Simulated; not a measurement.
# I6Sr2CuW, PBE: a self-consistent calculation at fixed positions

Program: an electronic-structure code (development build), plane waves with its own PAW datasets. The cell is a known structure type with other elements put in, then strained and with its atoms displaced. It was generated, and needn't be a real material.

## Input

Lengths are in Å, energies in eV and positions fractional. Keys for the starting density, mixing and convergence are left out.

```yaml
crystal:
  lattice:
    - [9.9e-05, 7.378748, -0.000328]
    - [7.377602, 9.9e-05, 0.000208]
    - [3.688689, 3.689678, -5.719594]
  atoms:
    - { symbol: I, position: [0.222518, 0.21836, 0.558921] }
    - { symbol: I, position: [0.783157, 0.771494, 0.473252] }
    - { symbol: Sr, position: [0.744163, 0.257382, 0.533923] }
    - { symbol: Sr, position: [0.258208, 0.722997, 0.484902] }
    - { symbol: I, position: [0.310438, 0.21342, 0.998363] }
    - { symbol: I, position: [0.186376, 0.726408, 0.013924] }
    - { symbol: I, position: [0.696104, 0.788633, 0.022166] }
    - { symbol: I, position: [0.813015, 0.313748, 0.992441] }
    - { symbol: Cu, position: [0.449787, 0.493434, 0.98804] }
    - { symbol: W, position: [0.985902, 0.98655, 0.982617] }
kpoints:
  mp_grid: { grid: [3, 3, 3], shift: [0.0, 0.0, 0.0] }
magnetization:
  spin_polarized: false
scf:
  occupations: { method: fermi_dirac }
  lower_state_search: "off"
hamiltonian:
  pseudopotentials: { kind: paw }
  xc: pbe
basis:
  ecutwfc: 420
```

## Result

- Free energy: -69177.4047 eV per cell, -6917.7405 eV per atom (its zero depends on the PAW datasets)
- Energy extrapolated to zero smearing: -69177.2927 eV per cell
- Valence electrons: 155
- k-points at the start of the run: 14
- Spin: not polarised

Electrons near each atom are the smooth valence density's integral over a sphere (radii in Å: I 1.40, Sr 1.40, Cu 1.40, W 1.40). The spheres may overlap, only waves up to 11 Å⁻¹ are summed, and the values aren't ionic charges.

| Atom | Electrons |
|---|---|
| I 1 | 15.29 |
| I 2 | 15.15 |
| Sr 3 | 7.92 |
| Sr 4 | 7.94 |
| I 5 | 15.28 |
| I 6 | 15.35 |
| I 7 | 15.33 |
| I 8 | 15.16 |
| Cu 9 | 18.61 |
| W 10 | 13.04 |

Long-wave Fourier components of the smooth valence density, as its integral over the cell times exp(-iG·r), in electrons:

| h k l | d, Å | Re | Im |
|---|---|---|---|
| 1 0 1 | 6.201 | -2.79 | -3.97 |
| 1 0 0 | 6.200 | 1.03 | -4.27 |
| 0 1 0 | 6.200 | -3.65 | 1.29 |
| 0 1 1 | 6.200 | 4.25 | 0.28 |
| 0 0 1 | 5.720 | 44.1 | 3.83 |
| 1 1 1 | 5.217 | 35.2 | 7.19 |
| 1 -1 0 | 5.217 | 37.2 | 0.43 |
| 1 -1 1 | 3.855 | 9.42 | 4.34 |
| 1 1 2 | 3.855 | 6.49 | 15.6 |
| 1 1 0 | 3.854 | 7.74 | 5.89 |
| 1 -1 -1 | 3.854 | 8.19 | -1.72 |
| 2 0 1 | 3.689 | 18.8 | 11.1 |
| 0 2 1 | 3.689 | 18.0 | 12.1 |
| 1 0 2 | 3.388 | -9.10 | -2.53 |

This state isn't known to be the ground state.
